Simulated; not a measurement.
# Li2S2H2, a composed functional: a self-consistent calculation at fixed positions

Program: an electronic-structure code (development build), plane waves with its own PAW datasets. The cell is strained, with displaced atoms. It was generated, and needn't be a real material.

## Input

Lengths are in Å, energies in eV and positions fractional. Keys for the starting density, mixing and convergence are left out.

```yaml
crystal:
  lattice:
    - [-6.194752, -0.174493, 0.046403]
    - [-0.100398, -2.849032, 2.785242]
    - [0.058834, 2.903531, 2.840766]
  atoms:
    - { symbol: Li, position: [0.498852, 0.505783, 0.503491] }
    - { symbol: Li, position: [0.000807, 0.500927, 0.503897] }
    - { symbol: S, position: [0.250434, 0.478167, 0.994982] }
    - { symbol: S, position: [0.750661, 0.996964, 0.477607] }
    - { symbol: H, position: [0.750273, 0.980622, 0.138359] }
    - { symbol: H, position: [0.251238, 0.131196, 0.983462] }
kpoints:
  mp_grid: { grid: [3, 5, 5], shift: [0.0, 0.5, 0.0] }
magnetization:
  spin_polarized: false
scf:
  occupations: { method: gaussian, width: 0.0537 }
  lower_state_search: "off"
hamiltonian:
  pseudopotentials: { kind: paw }
  xc: { exchange: r2scan, correlation: pbe }
basis:
  ecutwfc: 500
```

## Result

- Free energy: -2259.4373 eV per cell, -376.5729 eV per atom (its zero depends on the PAW datasets)
- Energy extrapolated to zero smearing: -2259.4373 eV per cell
- Valence electrons: 20
- k-points at the start of the run: 38
- Spin: not polarised

Electrons near each atom are the smooth valence density's integral over a sphere (radii in Å: Li 1.40, S 1.32, H 0.66). The spheres may overlap, only waves up to 11 Å⁻¹ are summed, and the values aren't ionic charges.

| Atom | Electrons |
|---|---|
| Li 1 | 2.66 |
| Li 2 | 2.68 |
| S 3 | 5.51 |
| S 4 | 5.52 |
| H 5 | 0.72 |
| H 6 | 0.72 |

Long-wave Fourier components of the smooth valence density, as its integral over the cell times exp(-iG·r), in electrons:

| h k l | d, Å | Re | Im |
|---|---|---|---|
| 1 0 0 | 6.187 | 0.01 | -0.03 |
| 0 0 1 | 4.060 | -3.15 | -0.85 |
| 0 1 0 | 3.980 | -3.11 | -0.85 |
| 1 0 -1 | 3.439 | -1.21 | -6.81 |
| 1 1 0 | 3.426 | -1.10 | 6.75 |
| 1 0 1 | 3.351 | 1.13 | -6.54 |
| 1 -1 0 | 3.273 | 1.09 | 6.39 |
| 2 0 0 | 3.094 | -2.89 | 0.06 |
| 0 1 -1 | 2.873 | -0.73 | 0.07 |
| 0 1 1 | 2.812 | -0.36 | -1.81 |
| 1 1 -1 | 2.663 | -1.45 | 0.02 |
| 1 -1 1 | 2.551 | 1.36 | -0.10 |
| 1 -1 -1 | 2.545 | 0.00 | -0.07 |
| 2 1 0 | 2.504 | -4.05 | 0.66 |

This state isn't known to be the ground state.
